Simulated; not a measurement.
# KSi3Se7, PBEsol: a self-consistent calculation at fixed positions

Program: an electronic-structure code (development build), plane waves with its own PAW datasets. The cell is a known structure type with other elements put in, at an estimated volume, with no exact symmetry. It was generated, and needn't be a real material.

## Input

Lengths are in Å, energies in eV and positions fractional. Keys for the starting density, mixing and convergence are left out.

```yaml
crystal:
  lattice:
    - [-0.12135535, 5.2498625, 0.03943404]
    - [5.58474806, -2.72272121, 4.21820608]
    - [5.76982671, 2.46242519, -4.61870855]
  atoms:
    - { symbol: K, position: [0.991676, 0.995423, 0.99773] }
    - { symbol: Si, position: [0.394948, 0.626079, 0.845926] }
    - { symbol: Si, position: [0.380879, 0.130495, 0.390465] }
    - { symbol: Si, position: [0.094441, 0.593716, 0.412216] }
    - { symbol: Se, position: [0.705178, 0.804704, 0.389406] }
    - { symbol: Se, position: [0.701533, 0.604191, 0.200122] }
    - { symbol: Se, position: [0.038572, 0.271984, 0.191134] }
    - { symbol: Se, position: [0.050476, 0.814241, 0.723845] }
    - { symbol: Se, position: [0.486373, 0.293051, 0.719185] }
    - { symbol: Se, position: [0.080718, 0.290216, 0.710581] }
    - { symbol: Se, position: [0.434181, 0.940229, 0.058592] }
kpoints:
  mp_grid: { grid: [4, 3, 3], shift: [0.5, 0.5, 0.0] }
magnetization:
  spin_polarized: false
scf:
  occupations: { method: fermi_dirac }
  lower_state_search: "off"
hamiltonian:
  pseudopotentials: { kind: paw }
  xc: pbesol
basis:
  ecutwfc: 420
```

## Result

- Free energy: -41344.3693 eV per cell, -3758.5790 eV per atom (its zero depends on the PAW datasets)
- Energy extrapolated to zero smearing: -41344.2403 eV per cell
- Valence electrons: 133
- k-points at the start of the run: 18
- Spin: not polarised

Electrons near each atom are the smooth valence density's integral over a sphere (radii in Å: K 1.40, Si 1.40, Se 1.40). The spheres may overlap, only waves up to 11 Å⁻¹ are summed, and the values aren't ionic charges.

| Atom | Electrons |
|---|---|
| K 1 | 8.34 |
| Si 2 | 2.57 |
| Si 3 | 2.55 |
| Si 4 | 2.60 |
| Se 5 | 15.00 |
| Se 6 | 14.99 |
| Se 7 | 14.75 |
| Se 8 | 14.79 |
| Se 9 | 15.13 |
| Se 10 | 15.14 |
| Se 11 | 14.85 |

Long-wave Fourier components of the smooth valence density, as its integral over the cell times exp(-iG·r), in electrons:

| h k l | d, Å | Re | Im |
|---|---|---|---|
| 0 0 1 | 7.225 | 8.21 | -0.15 |
| 0 1 0 | 6.755 | 8.43 | 0.59 |
| 0 1 1 | 5.663 | 29.3 | -0.79 |
| 1 -1 0 | 4.844 | 24.1 | 0.18 |
| 1 0 1 | 4.679 | 24.4 | 0.21 |
| 1 0 0 | 4.538 | 9.40 | 1.46 |
| 1 -1 1 | 4.489 | 9.60 | -2.94 |
| 0 1 -1 | 4.430 | -5.11 | -4.19 |
| 1 -1 -1 | 3.678 | -28.4 | 3.14 |
| 0 0 2 | 3.612 | -34.3 | -21.4 |
| 0 1 2 | 3.563 | 6.20 | 21.8 |
| 1 -2 0 | 3.524 | -29.2 | -3.60 |
| 1 0 2 | 3.512 | -28.4 | -5.50 |
| 1 1 1 | 3.419 | -27.6 | 4.52 |

This state isn't known to be the ground state.
